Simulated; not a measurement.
# Os2Hf2, a composed functional: a self-consistent calculation at fixed positions

Program: an electronic-structure code (development build), plane waves with its own PAW datasets. The cell is strained, with displaced atoms. It was generated, and needn't be a real material.

## Input

Lengths are in Å, energies in eV and positions fractional. Keys for the starting density, mixing and convergence are left out.

```yaml
crystal:
  lattice:
    - [3.078292, 0.024168, -3.048586]
    - [-0.012114, 3.081694, -0.036282]
    - [3.221154, -0.048395, 3.191448]
  atoms:
    - { symbol: Os, position: [0.021504, 0.491673, 0.489206] }
    - { symbol: Os, position: [0.512949, 0.502807, 0.015232] }
    - { symbol: Hf, position: [0.985986, 0.021782, 0.006138] }
    - { symbol: Hf, position: [0.488394, 0.972765, 0.475291] }
kpoints:
  mp_grid: { grid: [3, 4, 3], shift: [0, 0, 0] }
magnetization:
  spin_polarized: false
scf:
  occupations: { method: methfessel_paxton, width: 0.2391 }
hamiltonian:
  pseudopotentials: { kind: paw }
  xc: { preset: r2scan0, exx: 0.358 }
basis:
  ecutwfc: 500
```

## Result

The hybrid ran on the mesh above. Its free energy and density were then corrected to a 4×6×4 mesh, by adding the change that an r2SCAN run showed between the two meshes.

- Free energy: -54239.8746 eV per cell, -13559.9686 eV per atom (its zero depends on the PAW datasets)
- Valence electrons: 84
- k-points at the start of the run: 19
- Spin: not polarised

Electrons near each atom are the smooth valence density's integral over a sphere (radii in Å: Os 1.40, Hf 1.40). The spheres may overlap, only waves up to 11 Å⁻¹ are summed, and the values aren't ionic charges.

| Atom | Electrons |
|---|---|
| Os 1 | 15.36 |
| Os 2 | 15.38 |
| Hf 3 | 24.53 |
| Hf 4 | 24.59 |

Long-wave Fourier components of the smooth valence density, as its integral over the cell times exp(-iG·r), in electrons:

| h k l | d, Å | Re | Im |
|---|---|---|---|
| 0 0 1 | 4.533 | 0.21 | -6.19 |
| 1 0 0 | 4.332 | -0.11 | -0.34 |
| 1 0 1 | 3.147 | 16.4 | 7.36 |
| 1 0 -1 | 3.117 | 16.7 | 2.61 |
| 0 1 0 | 3.081 | 16.2 | 0.28 |
| 0 1 -1 | 2.575 | -0.06 | -2.48 |
| 1 1 0 | 2.524 | 0.43 | -4.58 |
| 0 1 1 | 2.523 | 0.57 | -5.85 |
| 1 -1 0 | 2.498 | -0.20 | 5.77 |
| 0 0 2 | 2.267 | 39.4 | 2.81 |
| 1 1 -1 | 2.217 | 39.2 | 0.12 |
| 1 -1 1 | 2.209 | 38.7 | 1.57 |
| 1 1 1 | 2.194 | 37.5 | 2.78 |
| 1 -1 -1 | 2.166 | 37.0 | -1.17 |

This state isn't known to be the ground state.
